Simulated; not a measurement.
# BaCaMn4O8, PBE +U: a self-consistent calculation at fixed positions

Program: an electronic-structure code (development build), plane waves with its own PAW datasets. The cell is a known structure type with other elements put in, at an estimated volume. It was generated, and needn't be a real material.

## Input

Lengths are in Å, energies in eV and positions fractional. Keys for the starting density, mixing and convergence are left out.

```yaml
crystal:
  lattice:
    - [5.45860509, 0.0, 0.0]
    - [-2.72930304, 4.72729176, 0.0]
    - [0.0, 0.0, 7.77651868]
  atoms:
    - { symbol: Ba, position: [0.0, 0.0, 0.0] }
    - { symbol: Ca, position: [0.0, 0.0, 0.5] }
    - { symbol: Mn, position: [0.3333, 0.6667, 0.2364], spin: 4.5 }
    - { symbol: Mn, position: [0.3333, 0.6667, 0.7636], spin: 4.5 }
    - { symbol: Mn, position: [0.6667, 0.3333, 0.7636], spin: -4.5 }
    - { symbol: Mn, position: [0.6667, 0.3333, 0.2364], spin: -4.5 }
    - { symbol: O, position: [0.3333, 0.6667, 0.0] }
    - { symbol: O, position: [0.6667, 0.3333, 0.0] }
    - { symbol: O, position: [0.3297, 0.0, 0.3092] }
    - { symbol: O, position: [0.0, 0.3297, 0.3092] }
    - { symbol: O, position: [0.6703, 0.6703, 0.3092] }
    - { symbol: O, position: [0.0, 0.6703, 0.6908] }
    - { symbol: O, position: [0.6703, 0.0, 0.6908] }
    - { symbol: O, position: [0.3297, 0.3297, 0.6908] }
kpoints:
  mp_grid: { grid: [4, 4, 3], shift: [0.0, 0.0, 0.0] }
magnetization:
  spin_polarized: true
scf:
  occupations: { method: fermi_dirac, width: 0.0568 }
hamiltonian:
  pseudopotentials: { kind: paw }
  xc: pbe
  hubbard:
    projectors: all-electron-ortho-atomic
    sites: [{ species: Mn, l: d, u_eff: 6.95 }]
basis:
  ecutwfc: 420
```

## Result

- Free energy: -27896.0409 eV per cell, -1992.5743 eV per atom (its zero depends on the PAW datasets)
- Energy extrapolated to zero smearing: -27896.0126 eV per cell
- Valence electrons: 128
- k-points at the start of the run: 17
- Spin: collinear
- Total spin moment of the cell: about -16.0 μB

Electrons near each atom are the smooth valence density's integral over a sphere (radii in Å: Ba 1.40, Ca 1.40, Mn 1.40, O 0.95). The spheres may overlap, only waves up to 11 Å⁻¹ are summed, and the values aren't ionic charges. The spin moments are the program's own, from other spheres that don't overlap.

| Atom | Electrons | Spin moment, μB |
|---|---|---|
| Ba 1 | 7.32 | -0.01 |
| Ca 2 | 8.63 | -0.01 |
| Mn 3 | 15.11 | -3.54 |
| Mn 4 | 15.11 | -3.54 |
| Mn 5 | 15.11 | -3.54 |
| Mn 6 | 15.11 | -3.54 |
| O 7 | 5.71 | 0.20 |
| O 8 | 5.71 | 0.20 |
| O 9 | 5.69 | 0.19 |
| O 10 | 5.69 | 0.19 |
| O 11 | 5.69 | 0.19 |
| O 12 | 5.69 | 0.19 |
| O 13 | 5.69 | 0.19 |
| O 14 | 5.69 | 0.19 |

Long-wave Fourier components of the smooth valence density, as its integral over the cell times exp(-iG·r), in electrons:

| h k l | d, Å | Re | Im |
|---|---|---|---|
| 0 0 1 | 7.777 | 2.96 | 0.00 |
| 1 0 0 | 4.727 | -16.2 | 0.00 |
| 0 1 0 | 4.727 | -16.2 | 0.00 |
| 1 -1 0 | 4.727 | -16.3 | 0.00 |
| 0 1 1 | 4.040 | -9.11 | 0.00 |
| 0 1 -1 | 4.040 | -9.11 | 0.00 |
| 1 0 1 | 4.040 | -9.11 | 0.00 |
| 1 0 -1 | 4.040 | -9.11 | 0.00 |
| 1 -1 1 | 4.040 | -9.12 | 0.00 |
| 1 -1 -1 | 4.040 | -9.12 | 0.00 |
| 0 0 2 | 3.888 | -46.4 | 0.00 |
| 0 1 2 | 3.003 | 24.4 | 0.00 |
| 0 1 -2 | 3.003 | 24.4 | 0.00 |
| 1 0 2 | 3.003 | 24.4 | 0.00 |

This state isn't known to be the ground state.
